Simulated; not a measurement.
# Cu2P2Na4, PBE: a self-consistent calculation at fixed positions

Program: an electronic-structure code (development build), plane waves with its own PAW datasets. The cell is strained, with displaced atoms. It was generated, and needn't be a real material.

## Input

Lengths are in Å, energies in eV and positions fractional. Keys for the starting density, mixing and convergence are left out.

```yaml
crystal:
  lattice:
    - [4.231094, 3.679019, 0.139489]
    - [4.147957, -3.575752, 0.036259]
    - [-0.107435, -0.078384, -5.266526]
  atoms:
    - { symbol: Cu, position: [0.501683, 0.527682, 0.987054] }
    - { symbol: Cu, position: [0.529301, 0.485079, 0.528404] }
    - { symbol: P, position: [0.230607, 0.761641, 0.737437] }
    - { symbol: P, position: [0.779172, 0.237001, 0.243669] }
    - { symbol: Na, position: [0.672538, 0.009908, 0.744748] }
    - { symbol: Na, position: [0.334713, 0.019351, 0.2289] }
    - { symbol: Na, position: [0.980476, 0.685769, 0.273674] }
    - { symbol: Na, position: [0.034719, 0.33237, 0.716225] }
kpoints:
  mp_grid: { grid: [3, 4, 4], shift: [0.5, 0.5, 0.5] }
magnetization:
  spin_polarized: false
scf:
  occupations: { method: fermi_dirac }
  lower_state_search: "off"
hamiltonian:
  pseudopotentials: { kind: paw }
  xc: pbe
basis:
  ecutwfc: 420
```

## Result

- Free energy: -20709.9256 eV per cell, -2588.7407 eV per atom (its zero depends on the PAW datasets)
- Energy extrapolated to zero smearing: -20709.9254 eV per cell
- Valence electrons: 84
- k-points at the start of the run: 24
- Spin: not polarised

Electrons near each atom are the smooth valence density's integral over a sphere (radii in Å: Cu 1.40, P 1.39, Na 1.40). The spheres may overlap, only waves up to 11 Å⁻¹ are summed, and the values aren't ionic charges.

| Atom | Electrons |
|---|---|
| Cu 1 | 18.58 |
| Cu 2 | 18.51 |
| P 3 | 4.52 |
| P 4 | 4.45 |
| Na 5 | 8.33 |
| Na 6 | 8.30 |
| Na 7 | 8.32 |
| Na 8 | 8.34 |

Long-wave Fourier components of the smooth valence density, as the integral over the cell of the density times exp(-iG·r), in electrons:

| h k l | d, Å | Re | Im |
|---|---|---|---|
| 1 0 0 | 5.544 | -25.4 | 2.77 |
| 0 1 0 | 5.420 | -25.0 | 0.32 |
| 0 0 1 | 5.261 | -1.99 | 4.43 |
| 1 1 0 | 4.186 | 22.3 | -2.85 |
| 1 0 -1 | 3.913 | 1.65 | 1.02 |
| 0 1 -1 | 3.785 | -5.00 | 8.88 |
| 0 1 1 | 3.765 | 8.72 | -0.59 |
| 1 0 1 | 3.727 | -8.70 | -7.39 |
| 1 -1 0 | 3.626 | 14.7 | -2.08 |
| 1 1 -1 | 3.343 | 1.60 | -6.34 |
| 1 1 1 | 3.212 | 0.27 | 1.94 |
| 1 -1 -1 | 3.026 | 24.0 | 2.27 |
| 1 -1 1 | 2.947 | -21.7 | 7.58 |
| 2 0 0 | 2.772 | 29.7 | -6.04 |

This state isn't known to be the ground state.
